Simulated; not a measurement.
# F8Ta2In2, PBE: a self-consistent calculation at fixed positions

Program: an electronic-structure code (development build), plane waves with its own PAW datasets. The cell is a known structure type with other elements put in, at an estimated volume. It was generated, and needn't be a real material.

## Input

Lengths are in Å, energies in eV and positions fractional. Keys for the starting density, mixing and convergence are left out.

```yaml
crystal:
  lattice:
    - [5.018263, 0.0, 0.0]
    - [0.0, 5.999921, 0.0]
    - [-0.133252, 0.0, 5.356224]
  atoms:
    - { symbol: F, position: [0.23977, 0.11908, 0.59863] }
    - { symbol: F, position: [0.76023, 0.11908, 0.90137] }
    - { symbol: F, position: [0.76023, 0.88092, 0.40137] }
    - { symbol: F, position: [0.23977, 0.88092, 0.09863] }
    - { symbol: F, position: [0.28482, 0.39701, 0.06319] }
    - { symbol: F, position: [0.71518, 0.39701, 0.43681] }
    - { symbol: F, position: [0.71518, 0.60299, 0.93681] }
    - { symbol: F, position: [0.28482, 0.60299, 0.56319] }
    - { symbol: Ta, position: [0.5, 0.67397, 0.25] }
    - { symbol: Ta, position: [0.5, 0.32603, 0.75] }
    - { symbol: In, position: [0.0, 0.17845, 0.25] }
    - { symbol: In, position: [0.0, 0.82155, 0.75] }
kpoints:
  mp_grid: { grid: [4, 3, 4], shift: [0.5, 0.5, 0.0] }
magnetization:
  spin_polarized: false
scf:
  occupations: { method: fermi_dirac, width: 0.0411 }
  lower_state_search: "off"
hamiltonian:
  pseudopotentials: { kind: paw }
  xc: pbe
basis:
  ecutwfc: 420
```

## Result

- Free energy: -37522.9390 eV per cell, -3126.9116 eV per atom (its zero depends on the PAW datasets)
- Energy extrapolated to zero smearing: -37522.8783 eV per cell
- Valence electrons: 108
- k-points at the start of the run: 16
- Spin: not polarised

Electrons near each atom are the smooth valence density's integral over a sphere (radii in Å: F 0.96, Ta 1.40, In 1.40). The spheres may overlap, only waves up to 11 Å⁻¹ are summed, and the values aren't ionic charges.

| Atom | Electrons |
|---|---|
| F 1 | 6.78 |
| F 2 | 6.78 |
| F 3 | 6.78 |
| F 4 | 6.78 |
| F 5 | 6.78 |
| F 6 | 6.78 |
| F 7 | 6.78 |
| F 8 | 6.78 |
| Ta 9 | 11.59 |
| Ta 10 | 11.59 |
| In 11 | 11.63 |
| In 12 | 11.63 |

Long-wave Fourier components of the smooth valence density, as its integral over the cell times exp(-iG·r), in electrons:

| h k l | d, Å | Re | Im |
|---|---|---|---|
| 0 1 0 | 6.000 | -1.87 | 0.00 |
| 1 0 0 | 5.017 | -2.66 | 0.00 |
| 0 1 1 | 3.996 | 2.24 | 0.00 |
| 0 1 -1 | 3.996 | -2.24 | 0.00 |
| 1 1 0 | 3.849 | 20.7 | 0.00 |
| 1 -1 0 | 3.849 | 20.7 | 0.00 |
| 1 1 -1 | 3.154 | 25.2 | 0.00 |
| 1 -1 -1 | 3.154 | -25.2 | 0.00 |
| 1 1 1 | 3.098 | -24.2 | 0.00 |
| 1 -1 1 | 3.098 | 24.2 | 0.00 |
| 0 2 0 | 3.000 | -9.50 | 0.00 |
| 0 0 2 | 2.678 | -4.27 | 0.00 |
| 0 2 1 | 2.617 | -0.40 | 0.00 |
| 0 2 -1 | 2.617 | 0.40 | 0.00 |

This state isn't known to be the ground state.
